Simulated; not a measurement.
# Fe2Cr4S7Se, PBE: a self-consistent calculation at fixed positions

Program: an electronic-structure code (development build), plane waves with its own PAW datasets. The cell is a crystal's, with a point defect. It was generated, and needn't be a real material.

## Input

Lengths are in Å, energies in eV and positions fractional. Keys for the starting density, mixing and convergence are left out.

```yaml
crystal:
  lattice:
    - [0.067008, 5.113959, 5.024831]
    - [5.126819, 0.016538, 5.075302]
    - [5.140142, 5.177752, 0.003215]
  atoms:
    - { symbol: Fe, position: [0.99504, 0.023946, 0.019571] }
    - { symbol: Fe, position: [0.260415, 0.203968, 0.281701] }
    - { symbol: Cr, position: [0.575945, 0.649851, 0.648279] }
    - { symbol: Cr, position: [0.161405, 0.623874, 0.628256] }
    - { symbol: Cr, position: [0.578012, 0.625314, 0.143715] }
    - { symbol: Cr, position: [0.610915, 0.148348, 0.609897] }
    - { symbol: S, position: [0.413955, 0.382276, 0.35987] }
    - { symbol: S, position: [0.427155, 0.811516, 0.884027] }
    - { symbol: Se, position: [0.406752, 0.414631, 0.817558] }
    - { symbol: S, position: [0.861621, 0.428889, 0.831242] }
    - { symbol: S, position: [0.840162, 0.388592, 0.36742] }
    - { symbol: S, position: [0.891082, 0.846399, 0.87931] }
    - { symbol: S, position: [0.376569, 0.837153, 0.389747] }
    - { symbol: S, position: [0.870667, 0.855271, 0.381452] }
kpoints:
  mp_grid: { grid: [3, 3, 3], shift: [0.5, 0.0, 0.0] }
magnetization:
  spin_polarized: false
scf:
  occupations: { method: fermi_dirac }
  lower_state_search: "off"
hamiltonian:
  pseudopotentials: { kind: paw }
  xc: pbe
basis:
  ecutwfc: 420
```

## Result

- Free energy: -34254.2229 eV per cell, -2446.7302 eV per atom (its zero depends on the PAW datasets)
- Energy extrapolated to zero smearing: -34253.7839 eV per cell
- Valence electrons: 146
- k-points at the start of the run: 14
- Spin: not polarised

Electrons near each atom are the smooth valence density's integral over a sphere (radii in Å: Fe 1.40, Cr 1.40, S 1.32, Se 1.40). The spheres may overlap, only waves up to 11 Å⁻¹ are summed, and the values aren't ionic charges.

| Atom | Electrons |
|---|---|
| Fe 1 | 15.44 |
| Fe 2 | 15.43 |
| Cr 3 | 14.06 |
| Cr 4 | 13.59 |
| Cr 5 | 13.79 |
| Cr 6 | 13.23 |
| S 7 | 5.55 |
| S 8 | 5.61 |
| Se 9 | 15.53 |
| S 10 | 5.28 |
| S 11 | 5.27 |
| S 12 | 5.19 |
| S 13 | 5.65 |
| S 14 | 5.31 |

Long-wave Fourier components of the smooth valence density, as its integral over the cell times exp(-iG·r), in electrons:

| h k l | d, Å | Re | Im |
|---|---|---|---|
| 1 1 1 | 5.916 | -10.9 | 0.32 |
| 0 0 1 | 5.911 | -4.59 | 11.1 |
| 0 1 0 | 5.891 | -12.9 | 2.20 |
| 1 0 0 | 5.814 | -22.2 | -6.49 |
| 1 0 1 | 5.137 | 7.14 | -6.80 |
| 0 1 1 | 5.099 | -2.12 | -14.0 |
| 1 1 0 | 5.048 | 15.9 | 3.53 |
| 1 1 2 | 3.648 | 15.1 | -8.64 |
| 0 1 -1 | 3.618 | 17.7 | 15.7 |
| 1 2 1 | 3.607 | 31.3 | -0.37 |
| 1 -1 0 | 3.591 | 32.8 | 4.98 |
| 2 1 1 | 3.584 | 33.8 | 3.63 |
| 1 0 -1 | 3.568 | 17.6 | 10.8 |
| 1 0 2 | 3.109 | 32.2 | 21.7 |

This state isn't known to be the ground state.
